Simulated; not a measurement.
# Bi4Mn4O12, PBE +U: a self-consistent calculation at fixed positions

Program: an electronic-structure code (development build), plane waves with its own PAW datasets. The cell is a known structure type with other elements put in, at an estimated volume. It was generated, and needn't be a real material.

## Input

Lengths are in Å, energies in eV and positions fractional. Keys for the starting density, mixing and convergence are left out.

```yaml
crystal:
  lattice:
    - [0.0, 9.89877891, 0.0]
    - [-2.8575364, 1.64979682, 4.74251165]
    - [2.8575364, 1.64979682, 4.74251165]
  atoms:
    - { symbol: Bi, position: [0.0, 0.0, 0.0] }
    - { symbol: Bi, position: [0.5, 0.5, 0.5] }
    - { symbol: Bi, position: [0.25, 0.25, 0.25] }
    - { symbol: Bi, position: [0.75, 0.75, 0.75] }
    - { symbol: Mn, position: [0.389375, 0.831875, 0.831875], spin: 4.5 }
    - { symbol: Mn, position: [0.889375, 0.331875, 0.331875], spin: 4.5 }
    - { symbol: Mn, position: [0.139375, 0.581875, 0.581875], spin: -4.5 }
    - { symbol: Mn, position: [0.639375, 0.081875, 0.081875], spin: -4.5 }
    - { symbol: O, position: [0.03201, 0.49007, 0.36917] }
    - { symbol: O, position: [0.53201, 0.99007, 0.86917] }
    - { symbol: O, position: [0.23896, 0.16222, 0.69702] }
    - { symbol: O, position: [0.73896, 0.66222, 0.19702] }
    - { symbol: O, position: [0.29941, 0.63657, 0.22267] }
    - { symbol: O, position: [0.79941, 0.13657, 0.72267] }
    - { symbol: O, position: [0.04941, 0.97267, 0.38657] }
    - { symbol: O, position: [0.54941, 0.47267, 0.88657] }
    - { symbol: O, position: [0.28201, 0.61917, 0.74007] }
    - { symbol: O, position: [0.78201, 0.11917, 0.24007] }
    - { symbol: O, position: [0.48896, 0.94702, 0.41222] }
    - { symbol: O, position: [0.98896, 0.44702, 0.91222] }
kpoints:
  mp_grid: { grid: [2, 4, 4], shift: [0.5, 0.5, 0.5] }
magnetization:
  spin_polarized: true
scf:
  occupations: { method: fermi_dirac }
hamiltonian:
  pseudopotentials: { kind: paw }
  xc: pbe
  hubbard: { projectors: atomic, sites: [{ species: Mn, l: d, u_eff: 3.33 }] }
basis:
  ecutwfc: 420
```

## Result

- Free energy: -71982.0501 eV per cell, -3599.1025 eV per atom (its zero depends on the PAW datasets)
- Energy extrapolated to zero smearing: -71981.9960 eV per cell
- Valence electrons: 192
- k-points at the start of the run: 16
- Spin: collinear
- Total spin moment of the cell: about -15.9 μB

Electrons near each atom are the smooth valence density's integral over a sphere (radii in Å: Bi 1.40, Mn 1.40, O 0.95). The spheres may overlap, only waves up to 11 Å⁻¹ are summed, and the values aren't ionic charges. The spin moments are the program's own, from other spheres that don't overlap.

| Atom | Electrons | Spin moment, μB |
|---|---|---|
| Bi 1 | 12.56 | -0.01 |
| Bi 2 | 12.56 | -0.01 |
| Bi 3 | 12.56 | -0.01 |
| Bi 4 | 12.56 | -0.01 |
| Mn 5 | 14.58 | -3.57 |
| Mn 6 | 14.58 | -3.57 |
| Mn 7 | 14.58 | -3.57 |
| Mn 8 | 14.58 | -3.57 |
| O 9 | 5.62 | 0.06 |
| O 10 | 5.62 | 0.06 |
| O 11 | 5.62 | 0.07 |
| O 12 | 5.62 | 0.07 |
| O 13 | 5.62 | 0.07 |
| O 14 | 5.62 | 0.07 |
| O 15 | 5.62 | 0.07 |
| O 16 | 5.62 | 0.07 |
| O 17 | 5.62 | 0.06 |
| O 18 | 5.62 | 0.06 |
| O 19 | 5.62 | 0.07 |
| O 20 | 5.62 | 0.07 |

Long-wave Fourier components of the smooth valence density, as the integral over the cell of the density times exp(-iG·r), in electrons:

| h k l | d, Å | Re | Im |
|---|---|---|---|
| 1 0 -1 | 4.063 | -16.5 | 30.2 |
| 1 -1 0 | 4.063 | -16.5 | 30.2 |
| 2 1 1 | 4.063 | -16.5 | -30.2 |
| 1 1 2 | 2.888 | 51.0 | 14.1 |
| 1 2 1 | 2.888 | 51.0 | 14.1 |
| 2 -1 -1 | 2.888 | 51.0 | -14.1 |
| 0 1 -1 | 2.857 | 50.1 | 0.00 |
| 3 1 0 | 2.857 | 50.1 | 0.00 |
| 3 0 1 | 2.857 | 50.1 | 0.00 |
| 0 0 2 | 2.448 | -16.9 | 13.7 |
| 0 2 0 | 2.448 | 16.9 | -13.7 |
| 3 1 2 | 2.448 | 16.9 | -13.7 |
| 3 2 1 | 2.448 | -16.9 | 13.7 |
| 3 0 -1 | 2.448 | 16.9 | 13.7 |

This state isn't known to be the ground state.
